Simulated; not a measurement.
# Na2MgC2O6, r2SCAN: a self-consistent calculation at fixed positions

Program: an electronic-structure code (development build), plane waves with its own PAW datasets. The cell is a slab in vacuum. It was generated, and needn't be a real material.

## Input

Lengths are in Å, energies in eV and positions fractional. Keys for the starting density, mixing and convergence are left out.

```yaml
crystal:
  lattice:
    - [6.272989, 0.0, 0.0]
    - [-1.863308, 4.49579, 0.0]
    - [0.0, 0.0, 13.356252]
  atoms:
    - { symbol: Na, position: [0.528962, 0.300747, 0.084661] }
    - { symbol: Na, position: [0.211423, 0.166637, 0.284117] }
    - { symbol: Mg, position: [0.97489, 0.052342, 0.034664] }
    - { symbol: C, position: [0.641918, 0.882548, 0.221781] }
    - { symbol: C, position: [0.130874, 0.619257, 0.161506] }
    - { symbol: O, position: [0.681107, 0.963687, 0.132507] }
    - { symbol: O, position: [0.595093, 0.044649, 0.285556] }
    - { symbol: O, position: [0.627992, 0.637995, 0.248985] }
    - { symbol: O, position: [0.081193, 0.529401, 0.255442] }
    - { symbol: O, position: [0.167453, 0.450528, 0.099241] }
    - { symbol: O, position: [0.156317, 0.869313, 0.135117] }
kpoints:
  mp_grid: { grid: [3, 4, 1], shift: [0.5, 0.0, 0.0] }
magnetization:
  spin_polarized: false
scf:
  occupations: { method: fermi_dirac }
  lower_state_search: "off"
hamiltonian:
  pseudopotentials: { kind: paw }
  xc: r2scan
basis:
  ecutwfc: 500
```

## Result

- Free energy: -8817.7201 eV per cell, -801.6109 eV per atom (its zero depends on the PAW datasets)
- Energy extrapolated to zero smearing: -8817.6407 eV per cell
- Valence electrons: 72
- k-points at the start of the run: 7
- Spin: not polarised

Electrons near each atom are the smooth valence density's integral over a sphere (radii in Å: Na 1.40, Mg 1.40, C 1.06, O 0.95). The spheres may overlap, only waves up to 11 Å⁻¹ are summed, and the values aren't ionic charges.

| Atom | Electrons |
|---|---|
| Na 1 | 8.21 |
| Na 2 | 8.23 |
| Mg 3 | 8.91 |
| C 4 | 6.49 |
| C 5 | 6.25 |
| O 6 | 6.04 |
| O 7 | 5.89 |
| O 8 | 6.01 |
| O 9 | 5.87 |
| O 10 | 6.06 |
| O 11 | 6.10 |

Long-wave Fourier components of the smooth valence density, as its integral over the cell times exp(-iG·r), in electrons:

| h k l | d, Å | Re | Im |
|---|---|---|---|
| 0 0 1 | 13.356 | 28.9 | -52.4 |
| 0 0 2 | 6.678 | -16.4 | -25.9 |
| 1 0 0 | 5.795 | 2.66 | -4.75 |
| 1 0 1 | 5.316 | 1.31 | 0.69 |
| 1 0 -1 | 5.316 | 9.62 | -2.64 |
| 0 1 0 | 4.496 | 9.09 | -5.35 |
| 1 -1 0 | 4.478 | 4.33 | 6.31 |
| 0 0 3 | 4.452 | 0.00 | -0.90 |
| 1 0 2 | 4.377 | 4.93 | -0.09 |
| 1 0 -2 | 4.377 | 7.87 | 3.98 |
| 0 1 1 | 4.261 | 3.95 | -7.75 |
| 0 1 -1 | 4.261 | 5.44 | 0.64 |
| 1 -1 1 | 4.246 | 8.20 | 2.41 |
| 1 -1 -1 | 4.246 | -0.69 | 2.17 |

This state isn't known to be the ground state.
